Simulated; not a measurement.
# Tl2Ga2Se4, a composed functional: a self-consistent calculation at fixed positions

Program: an electronic-structure code (development build), plane waves with its own PAW datasets. The cell is strained, with displaced atoms. It was generated, and needn't be a real material.

## Input

Lengths are in Å, energies in eV and positions fractional. Keys for the starting density, mixing and convergence are left out.

```yaml
crystal:
  lattice:
    - [0.008696, 0.061438, 6.398383]
    - [4.076036, -3.950225, 3.166097]
    - [4.028233, 3.911117, -3.155184]
  atoms:
    - { symbol: Tl, position: [0.239656, 0.988523, 0.989808] }
    - { symbol: Tl, position: [0.806059, 0.955398, 0.979348] }
    - { symbol: Ga, position: [0.737011, 0.500726, 0.47776] }
    - { symbol: Ga, position: [0.211895, 0.511606, 0.49294] }
    - { symbol: Se, position: [0.61834, 0.498899, 0.815376] }
    - { symbol: Se, position: [0.161301, 0.181348, 0.503] }
    - { symbol: Se, position: [0.33803, 0.510941, 0.195581] }
    - { symbol: Se, position: [0.867839, 0.822729, 0.499676] }
kpoints:
  mp_grid: { grid: [4, 3, 3], shift: [0.5, 0.0, 0.0] }
magnetization:
  spin_polarized: false
scf:
  occupations: { method: fermi_dirac }
  lower_state_search: "off"
hamiltonian:
  pseudopotentials: { kind: paw }
  xc: { exchange: { rpw86: 0.24, slater: 0.76 }, correlation: lyp }
basis:
  ecutwfc: 420
```

## Result

- Free energy: -51246.8352 eV per cell, -6405.8544 eV per atom (its zero depends on the PAW datasets)
- Energy extrapolated to zero smearing: -51246.8346 eV per cell
- Valence electrons: 116
- k-points at the start of the run: 18
- Spin: not polarised

Electrons near each atom are the smooth valence density's integral over a sphere (radii in Å: Tl 1.40, Ga 1.40, Se 1.40). The spheres may overlap, only waves up to 11 Å⁻¹ are summed, and the values aren't ionic charges.

| Atom | Electrons |
|---|---|
| Tl 1 | 11.17 |
| Tl 2 | 11.21 |
| Ga 3 | 12.11 |
| Ga 4 | 12.54 |
| Se 5 | 14.98 |
| Se 6 | 15.03 |
| Se 7 | 15.10 |
| Se 8 | 15.16 |

Long-wave Fourier components of the smooth valence density, as its integral over the cell times exp(-iG·r), in electrons:

| h k l | d, Å | Re | Im |
|---|---|---|---|
| 0 1 0 | 5.693 | -18.3 | 5.26 |
| 0 0 1 | 5.637 | -19.6 | -0.15 |
| 1 1 0 | 5.028 | 6.76 | 3.21 |
| 1 0 0 | 5.025 | 5.01 | -4.24 |
| 1 0 -1 | 5.014 | -1.83 | 2.39 |
| 1 1 -1 | 4.931 | 4.83 | -3.03 |
| 0 1 1 | 4.052 | 18.4 | 6.55 |
| 0 1 -1 | 3.961 | 16.5 | -1.25 |
| 2 1 -1 | 3.199 | 11.8 | 1.26 |
| 1 -1 -1 | 3.160 | -25.8 | -2.49 |
| 1 1 1 | 3.148 | 32.5 | 0.38 |
| 1 2 0 | 3.143 | -37.6 | 1.46 |
| 1 -1 0 | 3.141 | 37.5 | -1.21 |
| 1 0 1 | 3.125 | -32.5 | -1.09 |

This state isn't known to be the ground state.
